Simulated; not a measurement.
# VO2, PBE: a self-consistent calculation at fixed positions

Program: an electronic-structure code (development build), plane waves with its own PAW datasets. The cell is a known structure type with other elements put in, at an estimated volume. It was generated, and needn't be a real material.

## Input

Lengths are in Å, energies in eV and positions fractional. Keys for the starting density, mixing and convergence are left out.

```yaml
crystal:
  lattice:
    - [0.0, 2.498829, 2.498829]
    - [2.498829, 0.0, 2.498829]
    - [2.498829, 2.498829, 0.0]
  atoms:
    - { symbol: V, position: [0.0, 0.0, 0.0] }
    - { symbol: O, position: [0.25, 0.25, 0.25] }
    - { symbol: O, position: [0.75, 0.75, 0.75] }
kpoints:
  mp_grid: { grid: [6, 6, 6], shift: [0.0, 0.0, 0.0] }
magnetization:
  spin_polarized: false
scf:
  occupations: { method: fermi_dirac }
  lower_state_search: "off"
hamiltonian:
  pseudopotentials: { kind: paw }
  xc: pbe
basis:
  ecutwfc: 420
```

## Result

- Free energy: -4047.6930 eV per cell, -1349.2310 eV per atom (its zero depends on the PAW datasets)
- Energy extrapolated to zero smearing: -4047.6137 eV per cell
- Valence electrons: 25
- k-points at the start of the run: 16
- Spin: not polarised

Electrons near each atom are the smooth valence density's integral over a sphere (radii in Å: V 1.40, O 0.95). The spheres may overlap, only waves up to 11 Å⁻¹ are summed, and the values aren't ionic charges.

| Atom | Electrons |
|---|---|
| V 1 | 12.11 |
| O 2 | 5.60 |
| O 3 | 5.60 |

Long-wave Fourier components of the smooth valence density, as its integral over the cell times exp(-iG·r), in electrons:

| h k l | d, Å | Re | Im |
|---|---|---|---|
| 0 0 1 | 2.885 | 7.94 | 0.00 |
| 0 1 0 | 2.885 | 7.94 | 0.00 |
| 1 0 0 | 2.885 | 7.94 | 0.00 |
| 1 1 1 | 2.885 | 7.94 | 0.00 |
| 0 1 1 | 2.499 | -0.67 | 0.00 |
| 1 0 1 | 2.499 | -0.67 | 0.00 |
| 1 1 0 | 2.499 | -0.67 | 0.00 |
| 0 1 -1 | 1.767 | 9.78 | 0.00 |
| 1 0 -1 | 1.767 | 9.78 | 0.00 |
| 1 1 2 | 1.767 | 9.78 | 0.00 |
| 1 2 1 | 1.767 | 9.78 | 0.00 |
| 1 -1 0 | 1.767 | 9.78 | 0.00 |
| 2 1 1 | 1.767 | 9.78 | 0.00 |
| 0 1 2 | 1.507 | 3.73 | 0.00 |

This state isn't known to be the ground state.
